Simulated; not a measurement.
# GeAg2S4Ba, r2SCAN: a self-consistent calculation at fixed positions

Program: an electronic-structure code (development build), plane waves with its own PAW datasets. The cell is strained, with displaced atoms. It was generated, and needn't be a real material.

## Input

Lengths are in Å, energies in eV and positions fractional. Keys for the starting density, mixing and convergence are left out.

```yaml
crystal:
  lattice:
    - [-3.458577, 3.51047, 4.089118]
    - [3.438046, -3.428303, 4.001652]
    - [3.503056, 3.472782, -4.019138]
  atoms:
    - { symbol: Ge, position: [0.492115, 0.521131, 0.021416] }
    - { symbol: Ag, position: [0.754411, 0.261196, 0.508276] }
    - { symbol: Ag, position: [0.252944, 0.765658, 0.510879] }
    - { symbol: S, position: [0.567439, 0.521338, 0.400794] }
    - { symbol: S, position: [0.46458, 0.851686, 0.001302] }
    - { symbol: S, position: [0.149509, 0.127278, 0.642841] }
    - { symbol: S, position: [0.86369, 0.501517, 0.002435] }
    - { symbol: Ba, position: [0.013633, 0.988761, 0.001026] }
kpoints:
  mp_grid: { grid: [4, 4, 4], shift: [0.0, 0.5, 0.0] }
magnetization:
  spin_polarized: false
scf:
  occupations: { method: gaussian, width: 0.1439 }
  lower_state_search: "off"
hamiltonian:
  pseudopotentials: { kind: paw }
  xc: r2scan
basis:
  ecutwfc: 500
```

## Result

- Free energy: -29105.1054 eV per cell, -3638.1382 eV per atom (its zero depends on the PAW datasets)
- Energy extrapolated to zero smearing: -29105.1054 eV per cell
- Valence electrons: 86
- k-points at the start of the run: 32
- Spin: not polarised

Electrons near each atom are the smooth valence density's integral over a sphere (radii in Å: Ge 1.40, Ag 1.40, S 1.32, Ba 1.40). The spheres may overlap, only waves up to 11 Å⁻¹ are summed, and the values aren't ionic charges.

| Atom | Electrons |
|---|---|
| Ge 1 | 13.08 |
| Ag 2 | 18.05 |
| Ag 3 | 18.00 |
| S 4 | 5.41 |
| S 5 | 5.42 |
| S 6 | 5.36 |
| S 7 | 5.32 |
| Ba 8 | 7.33 |

Long-wave Fourier components of the smooth valence density, as the integral over the cell of the density times exp(-iG·r), in electrons:

| h k l | d, Å | Re | Im |
|---|---|---|---|
| 1 0 0 | 5.339 | -8.15 | -0.50 |
| 1 0 -1 | 5.281 | -9.43 | -4.06 |
| 0 1 0 | 5.254 | -8.06 | 3.08 |
| 0 1 -1 | 5.233 | -8.74 | 0.56 |
| 0 0 1 | 4.954 | -11.6 | 1.13 |
| 1 -1 0 | 4.891 | -11.9 | -3.26 |
| 1 1 -1 | 4.045 | -21.8 | 1.89 |
| 1 -1 1 | 3.491 | 32.9 | 1.26 |
| 1 -1 -1 | 3.470 | 32.6 | 5.81 |
| 1 1 0 | 3.150 | 38.4 | -12.8 |
| 2 0 -1 | 3.145 | 39.5 | 11.3 |
| 1 1 -2 | 3.117 | 38.4 | -5.29 |
| 0 2 -1 | 3.090 | 36.8 | 3.11 |
| 1 0 1 | 2.939 | -3.60 | 4.92 |

This state isn't known to be the ground state.
